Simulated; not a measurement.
# CdBr2, a composed functional: a self-consistent calculation at fixed positions

Program: an electronic-structure code (development build), plane waves with its own PAW datasets. The cell is a known structure type with other elements put in, at an estimated volume, with no exact symmetry. It was generated, and needn't be a real material.

## Input

Lengths are in Å, energies in eV and positions fractional. Keys for the starting density, mixing and convergence are left out.

```yaml
crystal:
  lattice:
    - [4.08739095, 0.01216294, -0.05256228]
    - [-2.03316125, 3.50676934, 0.02745948]
    - [-0.09073773, -2.33973025, 6.63830898]
  atoms:
    - { symbol: Cd, position: [0.023113, 0.057712, 0.064566] }
    - { symbol: Br, position: [0.199072, 0.471245, 0.750455] }
    - { symbol: Br, position: [0.767683, 0.570409, 0.194937] }
kpoints:
  mp_grid: { grid: [5, 5, 3], shift: [0.0, 0.5, 0.0] }
magnetization:
  spin_polarized: false
scf:
  occupations: { method: fermi_dirac }
  lower_state_search: "off"
hamiltonian:
  pseudopotentials: { kind: paw }
  xc:
    exchange: { pbe: { weight: 1.0, kappa: 0.787, mu: 0.2366 } }
    correlation: pbe
basis:
  ecutwfc: 420
```

## Result

- Free energy: -13852.4123 eV per cell, -4617.4708 eV per atom (its zero depends on the PAW datasets)
- Energy extrapolated to zero smearing: -13852.4122 eV per cell
- Valence electrons: 34
- k-points at the start of the run: 38
- Spin: not polarised

Electrons near each atom are the smooth valence density's integral over a sphere (radii in Å: Cd 1.40, Br 1.40). The spheres may overlap, only waves up to 11 Å⁻¹ are summed, and the values aren't ionic charges.

| Atom | Electrons |
|---|---|
| Cd 1 | 18.85 |
| Br 2 | 6.01 |
| Br 3 | 6.39 |

Long-wave Fourier components of the smooth valence density, as its integral over the cell times exp(-iG·r), in electrons:

| h k l | d, Å | Re | Im |
|---|---|---|---|
| 0 0 1 | 6.638 | 18.5 | -6.53 |
| 1 -1 0 | 3.483 | 15.0 | 3.32 |
| 1 0 0 | 3.474 | 16.0 | -1.95 |
| 0 1 -1 | 3.459 | 11.3 | 1.66 |
| 1 0 -1 | 3.360 | 7.50 | 4.13 |
| 0 0 2 | 3.319 | 3.87 | -12.5 |
| 0 1 0 | 3.313 | 6.90 | -4.18 |
| 1 -1 1 | 3.298 | 8.01 | -5.23 |
| 1 -1 -1 | 2.907 | 16.0 | 8.07 |
| 0 1 -2 | 2.869 | 15.4 | 3.81 |
| 1 0 1 | 2.857 | 16.0 | -5.47 |
| 1 0 -2 | 2.675 | 7.29 | 8.22 |
| 0 1 1 | 2.635 | 9.32 | -8.45 |
| 1 -1 2 | 2.610 | 8.42 | -7.83 |

This state isn't known to be the ground state.
